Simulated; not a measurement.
# BaGd2CoO5, PBE +U: a self-consistent calculation at fixed positions

Program: an electronic-structure code (development build), plane waves with its own PAW datasets. The cell is a slab in vacuum. It was generated, and needn't be a real material.

## Input

Lengths are in Å, energies in eV and positions fractional. Keys for the starting density, mixing and convergence are left out.

```yaml
crystal:
  lattice:
    - [6.84436, 0.0, 0.0]
    - [2.495046, 5.269065, 0.0]
    - [0.0, 0.0, 19.91007082]
  atoms:
    - { symbol: Ba, position: [0.112678, 0.949637, 0.52070361] }
    - { symbol: Gd, position: [0.723259, 0.622795, 0.54259199], spin: 7.0 }
    - { symbol: Gd, position: [0.513332, 0.206471, 0.48750524], spin: 7.0 }
    - { symbol: Co, position: [0.009057, 0.477789, 0.42691963], spin: -3.0 }
    - { symbol: O, position: [0.106676, 0.429482, 0.49764013] }
    - { symbol: O, position: [0.498523, 0.040589, 0.57308037] }
    - { symbol: O, position: [0.496205, 0.496848, 0.57014985] }
    - { symbol: O, position: [0.756795, 0.868706, 0.46186457] }
    - { symbol: O, position: [0.748032, 0.409154, 0.4443933] }
kpoints:
  mp_grid: { grid: [3, 4, 1], shift: [0.5, 0.0, 0.0] }
magnetization:
  spin_polarized: true
scf:
  occupations: { method: fermi_dirac }
hamiltonian:
  pseudopotentials: { kind: paw }
  xc: pbe
  hubbard:
    sites:
      - { species: Co, l: d, u_eff: 2.67 }
      - { species: Gd, l: f, u_eff: 2.2 }
    projectors: all-electron-ortho-atomic
efield:
  axis: 3
  dipole_correction: true
  amplitude: -0.185
basis:
  ecutwfc: 420
```

## Result

- Free energy: -32578.9213 eV per cell, -3619.8801 eV per atom (its zero depends on the PAW datasets)
- Energy extrapolated to zero smearing: -32578.9199 eV per cell
- Valence electrons: 93
- k-points at the start of the run: 7
- Spin: collinear
- Total spin moment of the cell: about 11.0 μB

Electrons near each atom are the smooth valence density's integral over a sphere (radii in Å: Ba 1.40, Gd 1.40, Co 1.39, O 0.95). The spheres may overlap, only waves up to 11 Å⁻¹ are summed, and the values aren't ionic charges. The spin moments are the program's own, from other spheres that don't overlap.

| Atom | Electrons | Spin moment, μB |
|---|---|---|
| Ba 1 | 7.31 | 0.00 |
| Gd 2 | 16.07 | 6.68 |
| Gd 3 | 16.23 | 6.61 |
| Co 4 | 17.60 | -1.84 |
| O 5 | 5.90 | -0.19 |
| O 6 | 5.65 | -0.05 |
| O 7 | 5.63 | -0.04 |
| O 8 | 5.70 | -0.07 |
| O 9 | 5.58 | -0.17 |

Long-wave Fourier components of the smooth valence density, as its integral over the cell times exp(-iG·r), in electrons:

| h k l | d, Å | Re | Im |
|---|---|---|---|
| 0 0 1 | 19.910 | -87.6 | -1.21 |
| 0 0 2 | 9.955 | 72.6 | 2.17 |
| 0 0 3 | 6.637 | -51.7 | -2.69 |
| 1 0 0 | 6.186 | -4.19 | 18.7 |
| 1 0 1 | 5.907 | 4.33 | -28.6 |
| 1 0 -1 | 5.907 | 4.41 | -6.65 |
| 1 1 0 | 5.278 | -26.0 | 0.84 |
| 0 1 0 | 5.269 | -21.2 | -6.88 |
| 1 0 2 | 5.254 | -4.80 | 33.7 |
| 1 0 -2 | 5.254 | -4.94 | -4.39 |
| 1 1 1 | 5.102 | 26.7 | 3.93 |
| 1 1 -1 | 5.102 | 21.6 | -6.68 |
| 0 1 1 | 5.094 | 14.9 | 11.8 |
| 0 1 -1 | 5.094 | 23.5 | 1.61 |

This state isn't known to be the ground state.
